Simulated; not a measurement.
# N2Pr2, r2SCAN +U: a self-consistent calculation at fixed positions

Program: an electronic-structure code (development build), plane waves with its own PAW datasets. The cell is strained, with displaced atoms. It was generated, and needn't be a real material.

## Input

Lengths are in Å, energies in eV and positions fractional. Keys for the starting density, mixing and convergence are left out.

```yaml
crystal:
  lattice:
    - [-2.677932, 5.249788, 2.656668]
    - [2.609998, -0.003012, 2.594758]
    - [2.507271, 2.489707, 0.099715]
  atoms:
    - { symbol: "N", position: [0.250479, 0.759321, 0.500052], spin: 0.0 }
    - { symbol: "N", position: [0.75567, 0.241401, 0.520806], spin: 0.0 }
    - { symbol: Pr, position: [0.000869, 0.005594, 0.982184], spin: 2.0 }
    - { symbol: Pr, position: [0.497981, 0.49937, 0.997063], spin: 2.0 }
kpoints:
  mp_grid: { grid: [3, 6, 6], shift: [0.5, 0.0, 0.0] }
magnetization:
  spin_polarized: true
scf:
  occupations: { method: gaussian, width: 0.0285 }
hamiltonian:
  pseudopotentials: { kind: paw }
  xc: r2scan
  hubbard:
    projectors: all-electron-ortho-atomic
    sites: [{ species: Pr, l: f, u_eff: 3.65 }]
basis:
  ecutwfc: 500
```

## Result

- Free energy: -14672.5414 eV per cell, -3668.1353 eV per atom (its zero depends on the PAW datasets)
- Energy extrapolated to zero smearing: -14672.5414 eV per cell
- Valence electrons: 36
- k-points at the start of the run: 56
- Spin: collinear
- Total spin moment of the cell: about 4.0 μB

Electrons near each atom are the smooth valence density's integral over a sphere (radii in Å: N 1.02, Pr 1.40). The spheres may overlap, only waves up to 11 Å⁻¹ are summed, and the values aren't ionic charges. The spin moments are the program's own, from other spheres that don't overlap.

| Atom | Electrons | Spin moment, μB |
|---|---|---|
| N 1 | 4.83 | -0.09 |
| N 2 | 4.82 | -0.09 |
| Pr 3 | 10.48 | 1.92 |
| Pr 4 | 10.46 | 1.94 |

Long-wave Fourier components of the smooth valence density, as the integral over the cell of the density times exp(-iG·r), in electrons:

| h k l | d, Å | Re | Im |
|---|---|---|---|
| 1 0 0 | 6.073 | 0.16 | -0.19 |
| 0 1 1 | 3.091 | 0.06 | 0.31 |
| 0 1 0 | 3.080 | 0.42 | -0.23 |
| 2 0 0 | 3.037 | 4.29 | 0.36 |
| 1 0 1 | 2.989 | -0.61 | 0.47 |
| 1 -1 0 | 2.987 | 4.10 | 0.34 |
| 1 1 1 | 2.984 | 4.08 | 1.23 |
| 0 0 1 | 2.832 | 3.61 | 1.12 |
| 1 -1 -1 | 2.572 | 14.9 | -0.09 |
| 1 1 0 | 2.557 | 14.8 | -0.24 |
| 2 0 1 | 2.553 | 14.7 | -0.03 |
| 2 -1 0 | 2.405 | -0.49 | 0.03 |
| 2 1 1 | 2.396 | -0.23 | 0.10 |
| 1 0 -1 | 2.284 | 0.23 | -0.37 |

This state isn't known to be the ground state. An open f shell has many self-consistent states, and a run often ends in a higher one.
